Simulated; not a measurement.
# Si4Cu4Tb3, PBE: a self-consistent calculation at fixed positions

Program: an electronic-structure code (development build), plane waves with its own PAW datasets. The cell is strained, with displaced atoms. It was generated, and needn't be a real material.

## Input

Lengths are in Å, energies in eV and positions fractional. Keys for the starting density, mixing and convergence are left out.

```yaml
crystal:
  lattice:
    - [-0.006315, 0.006827, 4.07904]
    - [0.003973, -6.468014, -0.010809]
    - [6.769322, 3.226428, -2.044597]
  atoms:
    - { symbol: Si, position: [0.203766, 0.713302, 0.428134] }
    - { symbol: Si, position: [0.770241, 0.298005, 0.575257] }
    - { symbol: Cu, position: [0.335089, 0.135687, 0.643979] }
    - { symbol: Cu, position: [0.708502, 0.866784, 0.350259] }
    - { symbol: Cu, position: [0.318298, 0.501769, 0.649032] }
    - { symbol: Cu, position: [0.659706, 0.464028, 0.325567] }
    - { symbol: Si, position: [0.49184, 0.841541, 0.001922] }
    - { symbol: Si, position: [0.507249, 0.168899, 0.988424] }
    - { symbol: Tb, position: [0.110893, 0.107079, 0.254511] }
    - { symbol: Tb, position: [0.882124, 0.872795, 0.759871] }
    - { symbol: Tb, position: [0.985215, 0.494704, 0.001101] }
kpoints:
  mp_grid: { grid: [5, 3, 3], shift: [0.0, 0.0, 0.5] }
magnetization:
  spin_polarized: false
scf:
  occupations: { method: fermi_dirac }
  lower_state_search: "off"
hamiltonian:
  pseudopotentials: { kind: paw }
  xc: pbe
basis:
  ecutwfc: 420
```

## Result

- Free energy: -58865.1271 eV per cell, -5351.3752 eV per atom (its zero depends on the PAW datasets)
- Energy extrapolated to zero smearing: -58863.9293 eV per cell
- Valence electrons: 149
- k-points at the start of the run: 23
- Spin: not polarised

Electrons near each atom are the smooth valence density's integral over a sphere (radii in Å: Si 1.40, Cu 1.40, Tb 1.40). The spheres may overlap, only waves up to 11 Å⁻¹ are summed, and the values aren't ionic charges.

| Atom | Electrons |
|---|---|
| Si 1 | 3.55 |
| Si 2 | 3.63 |
| Cu 3 | 18.85 |
| Cu 4 | 18.81 |
| Cu 5 | 18.87 |
| Cu 6 | 18.76 |
| Si 7 | 3.78 |
| Si 8 | 3.79 |
| Tb 9 | 17.06 |
| Tb 10 | 17.08 |
| Tb 11 | 16.95 |

Long-wave Fourier components of the smooth valence density, as its integral over the cell times exp(-iG·r), in electrons:

| h k l | d, Å | Re | Im |
|---|---|---|---|
| 0 0 1 | 6.768 | -22.2 | -1.79 |
| 0 1 0 | 5.839 | -1.98 | -2.99 |
| 0 1 -1 | 5.833 | -5.50 | 3.13 |
| 1 0 -1 | 3.909 | -2.46 | 5.53 |
| 1 0 0 | 3.902 | 3.86 | 2.46 |
| 0 1 1 | 3.703 | -7.41 | 1.78 |
| 0 1 -2 | 3.699 | -0.98 | -5.10 |
| 1 -1 0 | 3.455 | 32.6 | -4.45 |
| 1 1 -1 | 3.445 | 29.6 | 1.12 |
| 0 0 2 | 3.384 | -29.6 | -0.19 |
| 0 2 -1 | 3.234 | -5.05 | 2.94 |
| 1 -1 -1 | 3.082 | -22.4 | 1.67 |
| 1 -1 1 | 3.074 | -25.7 | -3.26 |
| 1 1 -2 | 3.073 | -25.2 | -5.27 |

This state isn't known to be the ground state.
